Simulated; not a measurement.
# Sc2P2O8, PBE: a self-consistent calculation at fixed positions

Program: an electronic-structure code (development build), plane waves with its own PAW datasets. The cell is strained, with displaced atoms. It was generated, and needn't be a real material.

## Input

Lengths are in Å, energies in eV and positions fractional. Keys for the starting density, mixing and convergence are left out.

```yaml
crystal:
  lattice:
    - [-3.266638, 3.228853, 2.880683]
    - [3.181316, -3.272302, 2.833147]
    - [3.312623, 3.318286, -2.930006]
  atoms:
    - { symbol: Sc, position: [0.855558, 0.106093, 0.729167] }
    - { symbol: Sc, position: [0.121572, 0.866943, 0.2403] }
    - { symbol: P, position: [0.62509, 0.383463, 0.259776] }
    - { symbol: P, position: [0.380403, 0.642705, 0.752749] }
    - { symbol: O, position: [0.66135, 0.204664, 0.417264] }
    - { symbol: O, position: [0.189753, 0.30544, 0.568627] }
    - { symbol: O, position: [0.279088, 0.215309, 0.090527] }
    - { symbol: O, position: [0.173699, 0.618663, 0.928684] }
    - { symbol: O, position: [0.415805, 0.81205, 0.61717] }
    - { symbol: O, position: [0.779889, 0.338552, 0.057998] }
    - { symbol: O, position: [0.679641, 0.769431, 0.905161] }
    - { symbol: O, position: [0.779398, 0.717847, 0.412083] }
kpoints:
  mp_grid: { grid: [4, 4, 4], shift: [0.0, 0.5, 0.5] }
magnetization:
  spin_polarized: false
scf:
  occupations: { method: fermi_dirac }
  lower_state_search: "off"
hamiltonian:
  pseudopotentials: { kind: paw }
  xc: pbe
basis:
  ecutwfc: 420
```

## Result

- Free energy: -10330.7781 eV per cell, -860.8982 eV per atom (its zero depends on the PAW datasets)
- Energy extrapolated to zero smearing: -10330.7781 eV per cell
- Valence electrons: 80
- k-points at the start of the run: 32
- Spin: not polarised

Electrons near each atom are the smooth valence density's integral over a sphere (radii in Å: Sc 1.40, P 1.39, O 0.95). The spheres may overlap, only waves up to 11 Å⁻¹ are summed, and the values aren't ionic charges.

| Atom | Electrons |
|---|---|
| Sc 1 | 10.12 |
| Sc 2 | 9.69 |
| P 3 | 10.62 |
| P 4 | 12.57 |
| O 5 | 5.98 |
| O 6 | 6.07 |
| O 7 | 5.99 |
| O 8 | 5.86 |
| O 9 | 6.27 |
| O 10 | 5.89 |
| O 11 | 6.24 |
| O 12 | 6.09 |

Long-wave Fourier components of the smooth valence density, as the integral over the cell of the density times exp(-iG·r), in electrons:

| h k l | d, Å | Re | Im |
|---|---|---|---|
| 0 0 1 | 4.641 | 0.12 | 0.91 |
| 1 -1 0 | 4.578 | -1.39 | 4.12 |
| 1 0 -1 | 4.353 | 4.15 | -0.53 |
| 0 1 -1 | 4.336 | -2.12 | 0.49 |
| 1 0 0 | 4.272 | 2.44 | 3.00 |
| 0 1 0 | 4.226 | 3.48 | 0.42 |
| 1 -1 1 | 3.273 | -26.9 | -4.75 |
| 1 -1 -1 | 3.246 | 24.0 | -1.59 |
| 1 1 -1 | 2.856 | -0.40 | 1.55 |
| 0 1 -2 | 2.642 | 1.74 | -1.06 |
| 1 0 -2 | 2.639 | 7.79 | 1.15 |
| 2 -1 -1 | 2.601 | -4.93 | -0.41 |
| 2 -1 0 | 2.591 | 0.61 | -3.31 |
| 1 -2 1 | 2.590 | 3.50 | 2.31 |

This state isn't known to be the ground state.
